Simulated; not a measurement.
# Y, PBEsol: a self-consistent calculation at fixed positions

Program: an electronic-structure code (development build), plane waves with its own PAW datasets. The system is an isolated atom, molecule or cluster in a periodic box.

## Input

Lengths are in Å, energies in eV and positions fractional. Keys for the starting density, mixing and convergence are left out.

```yaml
crystal:
  lattice:
    - [7.607406, 0.0, 0.0]
    - [0.0, 8.087488, 0.0]
    - [0.0, 0.0, 7.487957]
  atoms:
    - { symbol: "Y", position: [0.5, 0.5, 0.5], spin: 1.0 }
kpoints:
  mp_grid: { grid: [1, 1, 1], shift: [0.0, 0.0, 0.0] }
magnetization:
  spin_polarized: true
scf:
  occupations: { method: fermi_dirac, width: 0.0221 }
hamiltonian:
  pseudopotentials: { kind: paw }
  xc: pbesol
basis:
  ecutwfc: 420
```

## Result

- Free energy: -3790.8116 eV per cell, -3790.8116 eV per atom (its zero depends on the PAW datasets)
- Energy extrapolated to zero smearing: -3790.8116 eV per cell
- Valence electrons: 11
- k-points at the start of the run: 1
- Spin: collinear
- Total spin moment of the cell: about 1.0 μB

Electrons near each atom are the smooth valence density's integral over a sphere (radii in Å: Y 1.40). The spheres may overlap, only waves up to 11 Å⁻¹ are summed, and the values aren't ionic charges. The spin moments are the program's own, from other spheres that don't overlap.

| Atom | Electrons | Spin moment, μB |
|---|---|---|
| Y 1 | 8.69 | 0.98 |

Long-wave Fourier components of the smooth valence density, as its integral over the cell times exp(-iG·r), in electrons:

| h k l | d, Å | Re | Im |
|---|---|---|---|
| 0 1 0 | 8.088 | -9.50 | 0.00 |
| 1 0 0 | 7.607 | -9.27 | 0.00 |
| 0 0 1 | 7.488 | -9.22 | 0.00 |
| 1 1 0 | 5.541 | 8.23 | 0.00 |
| 1 -1 0 | 5.541 | 8.23 | 0.00 |
| 0 1 1 | 5.495 | 8.19 | 0.00 |
| 0 1 -1 | 5.495 | 8.19 | 0.00 |
| 1 0 1 | 5.337 | 7.98 | 0.00 |
| 1 0 -1 | 5.337 | 7.98 | 0.00 |
| 1 1 1 | 4.454 | -7.23 | 0.00 |
| 1 1 -1 | 4.454 | -7.23 | 0.00 |
| 1 -1 1 | 4.454 | -7.23 | 0.00 |
| 1 -1 -1 | 4.454 | -7.23 | 0.00 |
| 0 2 0 | 4.044 | 6.99 | 0.00 |

A later search on this cell and these settings reached a state 1.0 meV per atom lower, so the state above isn't the ground state.
